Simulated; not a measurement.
# Ca2Si4O8Cl2, r2SCAN: a self-consistent calculation at fixed positions

Program: an electronic-structure code (development build), plane waves with its own PAW datasets. The cell is a known structure type with other elements put in, at an estimated volume. It was generated, and needn't be a real material.

## Input

Lengths are in Å, energies in eV and positions fractional. Keys for the starting density, mixing and convergence are left out.

```yaml
crystal:
  lattice:
    - [4.44545, 0.0, 0.0]
    - [2.136554, 6.594421, 0.0]
    - [0.118636, 1.190397, 8.477303]
  atoms:
    - { symbol: Ca, position: [0.21114, 0.03249, 0.22181] }
    - { symbol: Ca, position: [0.78886, 0.96751, 0.77819] }
    - { symbol: Si, position: [0.4408, 0.435, 0.1949] }
    - { symbol: Si, position: [0.5592, 0.565, 0.8051] }
    - { symbol: O, position: [0.8346, 0.8483, 0.0807] }
    - { symbol: O, position: [0.1654, 0.1517, 0.9193] }
    - { symbol: O, position: [0.6331, 0.2357, 0.2106] }
    - { symbol: O, position: [0.3669, 0.7643, 0.7894] }
    - { symbol: O, position: [0.5192, 0.6263, 0.1823] }
    - { symbol: O, position: [0.4808, 0.3737, 0.8177] }
    - { symbol: Si, position: [0.8354, 0.6489, 0.1497] }
    - { symbol: Si, position: [0.1646, 0.3511, 0.8503] }
    - { symbol: O, position: [0.097, 0.4624, 0.1772] }
    - { symbol: O, position: [0.903, 0.5376, 0.8228] }
    - { symbol: Cl, position: [0.8532, 0.7973, 0.4572] }
    - { symbol: Cl, position: [0.1468, 0.2027, 0.5428] }
kpoints:
  mp_grid: { grid: [4, 3, 2], shift: [0.5, 0.5, 0.0] }
magnetization:
  spin_polarized: false
scf:
  occupations: { method: gaussian, width: 0.077 }
  lower_state_search: "off"
hamiltonian:
  pseudopotentials: { kind: paw }
  xc: r2scan
basis:
  ecutwfc: 500
```

## Result

- Free energy: -12921.3797 eV per cell, -807.5862 eV per atom (its zero depends on the PAW datasets)
- Energy extrapolated to zero smearing: -12921.3797 eV per cell
- Valence electrons: 98
- k-points at the start of the run: 12
- Spin: not polarised

Electrons near each atom are the smooth valence density's integral over a sphere (radii in Å: Ca 1.40, Si 1.40, O 0.95, Cl 1.28). The spheres may overlap, only waves up to 11 Å⁻¹ are summed, and the values aren't ionic charges.

| Atom | Electrons |
|---|---|
| Ca 1 | 8.21 |
| Ca 2 | 8.21 |
| Si 3 | 9.18 |
| Si 4 | 9.18 |
| O 5 | 5.97 |
| O 6 | 5.97 |
| O 7 | 6.02 |
| O 8 | 6.02 |
| O 9 | 6.24 |
| O 10 | 6.24 |
| Si 11 | 8.97 |
| Si 12 | 8.97 |
| O 13 | 6.25 |
| O 14 | 6.25 |
| Cl 15 | 6.20 |
| Cl 16 | 6.20 |

Long-wave Fourier components of the smooth valence density, as its integral over the cell times exp(-iG·r), in electrons:

| h k l | d, Å | Re | Im |
|---|---|---|---|
| 0 0 1 | 8.477 | 19.7 | 0.00 |
| 0 1 0 | 6.530 | 0.07 | 0.00 |
| 0 1 1 | 5.561 | -6.49 | 0.00 |
| 0 1 -1 | 4.857 | -4.91 | 0.00 |
| 0 0 2 | 4.239 | -24.9 | 0.00 |
| 1 0 0 | 4.227 | 4.19 | 0.00 |
| 1 1 0 | 4.188 | -6.59 | 0.00 |
| 1 1 1 | 3.847 | -0.14 | 0.00 |
| 1 0 -1 | 3.829 | -1.12 | 0.00 |
| 0 1 2 | 3.805 | 7.76 | 0.00 |
| 1 0 1 | 3.739 | -4.19 | 0.00 |
| 1 1 -1 | 3.669 | 1.80 | 0.00 |
| 0 1 -2 | 3.349 | 3.40 | 0.00 |
| 0 2 0 | 3.265 | 0.78 | 0.00 |

This state isn't known to be the ground state.
